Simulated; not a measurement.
# ErDy, PBE: a self-consistent calculation at fixed positions

Program: an electronic-structure code (development build), plane waves with its own PAW datasets. The cell is a known structure type with other elements put in, then strained and with its atoms displaced. It was generated, and needn't be a real material.

## Input

Lengths are in Å, energies in eV and positions fractional. Keys for the starting density, mixing and convergence are left out.

```yaml
crystal:
  lattice:
    - [3.817261, 0.021523, -0.051472]
    - [0.021523, 3.69192, -0.179986]
    - [-0.051472, -0.179986, 3.657004]
  atoms:
    - { symbol: Er, position: [0.989593, 0.998223, 0.008478] }
    - { symbol: Dy, position: [0.455669, 0.48569, 0.515161] }
kpoints:
  mp_grid: { grid: [5, 5, 5], shift: [0.5, 0.5, 0.5] }
magnetization:
  spin_polarized: false
scf:
  occupations: { method: fermi_dirac }
  lower_state_search: "off"
hamiltonian:
  pseudopotentials: { kind: paw }
  xc: pbe
basis:
  ecutwfc: 420
```

## Result

- Free energy: -22687.6578 eV per cell, -11343.8289 eV per atom (its zero depends on the PAW datasets)
- Energy extrapolated to zero smearing: -22687.0818 eV per cell
- Valence electrons: 42
- k-points at the start of the run: 63
- Spin: not polarised

Electrons near each atom are the smooth valence density's integral over a sphere (radii in Å: Er 1.40, Dy 1.40). The spheres may overlap, only waves up to 11 Å⁻¹ are summed, and the values aren't ionic charges.

| Atom | Electrons |
|---|---|
| Er 1 | 20.19 |
| Dy 2 | 18.08 |

Long-wave Fourier components of the smooth valence density, as its integral over the cell times exp(-iG·r), in electrons:

| h k l | d, Å | Re | Im |
|---|---|---|---|
| 1 0 0 | 3.816 | 2.48 | -2.96 |
| 0 1 0 | 3.679 | 2.00 | -1.11 |
| 0 0 1 | 3.643 | 1.98 | 0.49 |
| 0 1 -1 | 2.725 | 25.1 | 3.04 |
| 1 0 -1 | 2.671 | 24.1 | 5.81 |
| 1 1 0 | 2.661 | 24.1 | 5.18 |
| 1 -1 0 | 2.636 | 24.5 | 2.87 |
| 1 0 1 | 2.600 | 24.3 | 2.22 |
| 0 1 1 | 2.471 | 23.4 | -0.59 |
| 1 1 -1 | 2.246 | 2.65 | -2.94 |
| 1 -1 1 | 2.190 | 1.71 | -0.90 |
| 1 -1 -1 | 2.085 | 1.93 | -1.39 |
| 1 1 1 | 2.063 | 1.95 | -2.17 |
| 2 0 0 | 1.908 | 16.7 | 5.63 |

This state isn't known to be the ground state.
